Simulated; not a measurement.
# Pt6CdSn, r2SCAN: a self-consistent calculation at fixed positions

Program: an electronic-structure code (development build), plane waves with its own PAW datasets. The cell is a known structure type with other elements put in, then strained and with its atoms displaced. It was generated, and needn't be a real material.

## Input

Lengths are in Å, energies in eV and positions fractional. Keys for the starting density, mixing and convergence are left out.

```yaml
crystal:
  lattice:
    - [5.83161, 0.008809, -0.002901]
    - [-2.908176, 5.095782, 0.045063]
    - [-0.007692, -3.354888, 5.257538]
  atoms:
    - { symbol: Pt, position: [0.415809, 0.215058, 0.258168] }
    - { symbol: Pt, position: [0.012844, 0.434489, 0.247551] }
    - { symbol: Pt, position: [0.806545, 0.821475, 0.245442] }
    - { symbol: Pt, position: [0.57839, 0.759177, 0.750235] }
    - { symbol: Pt, position: [0.972618, 0.560283, 0.757901] }
    - { symbol: Pt, position: [0.210294, 0.172245, 0.751842] }
    - { symbol: Cd, position: [0.501064, 0.991897, 0.501551] }
    - { symbol: Sn, position: [0.981818, 0.985627, 0.007566] }
kpoints:
  mp_grid: { grid: [4, 4, 4], shift: [0.0, 0.0, 0.5] }
magnetization:
  spin_polarized: false
scf:
  occupations: { method: fermi_dirac }
  lower_state_search: "off"
hamiltonian:
  pseudopotentials: { kind: paw }
  xc: r2scan
basis:
  ecutwfc: 500
```

## Result

- Free energy: -89518.1087 eV per cell, -11189.7636 eV per atom (its zero depends on the PAW datasets)
- Energy extrapolated to zero smearing: -89518.0541 eV per cell
- Valence electrons: 142
- k-points at the start of the run: 32
- Spin: not polarised

Electrons near each atom are the smooth valence density's integral over a sphere (radii in Å: Pt 1.40, Cd 1.40, Sn 1.40). The spheres may overlap, only waves up to 11 Å⁻¹ are summed, and the values aren't ionic charges.

| Atom | Electrons |
|---|---|
| Pt 1 | 16.99 |
| Pt 2 | 17.01 |
| Pt 3 | 17.19 |
| Pt 4 | 17.11 |
| Pt 5 | 17.05 |
| Pt 6 | 16.92 |
| Cd 7 | 19.01 |
| Sn 8 | 14.44 |

Long-wave Fourier components of the smooth valence density, as its integral over the cell times exp(-iG·r), in electrons:

| h k l | d, Å | Re | Im |
|---|---|---|---|
| 0 0 1 | 5.286 | -4.98 | -0.37 |
| 1 0 0 | 4.839 | 6.34 | 1.78 |
| 0 1 -1 | 4.831 | 7.41 | 3.67 |
| 1 -1 0 | 4.830 | 8.30 | -2.29 |
| 0 1 0 | 4.323 | 17.3 | 1.91 |
| 1 0 -1 | 4.256 | 18.7 | 4.27 |
| 1 -1 1 | 4.245 | 18.7 | 0.83 |
| 1 0 1 | 3.135 | 31.2 | -0.59 |
| 1 -1 -1 | 3.134 | 27.7 | -1.09 |
| 0 1 -2 | 3.104 | 27.9 | 3.00 |
| 1 1 -1 | 2.941 | -5.73 | 1.70 |
| 1 -2 1 | 2.933 | -7.88 | -1.77 |
| 2 -1 0 | 2.916 | -9.30 | -0.62 |
| 0 1 1 | 2.714 | -15.2 | -0.73 |

This state isn't known to be the ground state.
